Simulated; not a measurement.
# Sn4I4La2, r2SCAN: a self-consistent calculation at fixed positions

Program: an electronic-structure code (development build), plane waves with its own PAW datasets. The cell is a known structure type with other elements put in, then strained and with its atoms displaced. It was generated, and needn't be a real material.

## Input

Lengths are in Å, energies in eV and positions fractional. Keys for the starting density, mixing and convergence are left out.

```yaml
crystal:
  lattice:
    - [5.361356, 0.015179, 0.020758]
    - [0.015179, 5.367698, -0.02399]
    - [0.048868, -0.056477, 12.490712]
  atoms:
    - { symbol: Sn, position: [0.005067, 0.509906, 0.885305] }
    - { symbol: Sn, position: [0.461552, 0.992061, 0.126862] }
    - { symbol: I, position: [0.968293, 0.477088, 0.620414] }
    - { symbol: I, position: [0.460479, 0.999794, 0.364623] }
    - { symbol: La, position: [0.992381, 0.480155, 0.239708] }
    - { symbol: La, position: [0.504073, 0.014109, 0.758675] }
    - { symbol: Sn, position: [0.983872, 0.969431, 0.514565] }
    - { symbol: Sn, position: [0.500233, 0.476611, 0.4919] }
    - { symbol: I, position: [0.010596, 0.97669, 0.004693] }
    - { symbol: I, position: [0.546989, 0.459705, 0.001357] }
kpoints:
  mp_grid: { grid: [4, 4, 2], shift: [0.5, 0.5, 0.0] }
magnetization:
  spin_polarized: false
scf:
  occupations: { method: fermi_dirac }
  lower_state_search: "off"
hamiltonian:
  pseudopotentials: { kind: paw }
  xc: r2scan
basis:
  ecutwfc: 500
```

## Result

- Free energy: -66792.7112 eV per cell, -6679.2711 eV per atom (its zero depends on the PAW datasets)
- Energy extrapolated to zero smearing: -66792.5341 eV per cell
- Valence electrons: 146
- k-points at the start of the run: 16
- Spin: not polarised

Electrons near each atom are the smooth valence density's integral over a sphere (radii in Å: Sn 1.40, I 1.40, La 1.40). The spheres may overlap, only waves up to 11 Å⁻¹ are summed, and the values aren't ionic charges.

| Atom | Electrons |
|---|---|
| Sn 1 | 12.18 |
| Sn 2 | 12.20 |
| I 3 | 15.09 |
| I 4 | 15.08 |
| La 5 | 8.06 |
| La 6 | 8.04 |
| Sn 7 | 12.12 |
| Sn 8 | 12.11 |
| I 9 | 15.14 |
| I 10 | 15.13 |

Long-wave Fourier components of the smooth valence density, as its integral over the cell times exp(-iG·r), in electrons:

| h k l | d, Å | Re | Im |
|---|---|---|---|
| 0 0 1 | 12.490 | 3.91 | -1.88 |
| 0 0 2 | 6.245 | 37.3 | -2.50 |
| 0 1 0 | 5.367 | 0.42 | -3.27 |
| 1 0 0 | 5.361 | 0.99 | 1.10 |
| 0 1 -1 | 4.948 | -0.27 | 20.0 |
| 1 0 1 | 4.941 | -5.48 | 21.7 |
| 0 1 1 | 4.915 | 1.32 | -19.4 |
| 1 0 -1 | 4.913 | 6.54 | -21.6 |
| 0 0 3 | 4.163 | 8.54 | 3.90 |
| 0 1 -2 | 4.089 | -2.39 | -2.23 |
| 1 0 2 | 4.084 | 7.65 | -5.12 |
| 0 1 2 | 4.053 | -5.28 | 2.89 |
| 1 0 -2 | 4.052 | 0.59 | 13.0 |
| 1 1 0 | 3.804 | -9.79 | -4.51 |

This state isn't known to be the ground state.
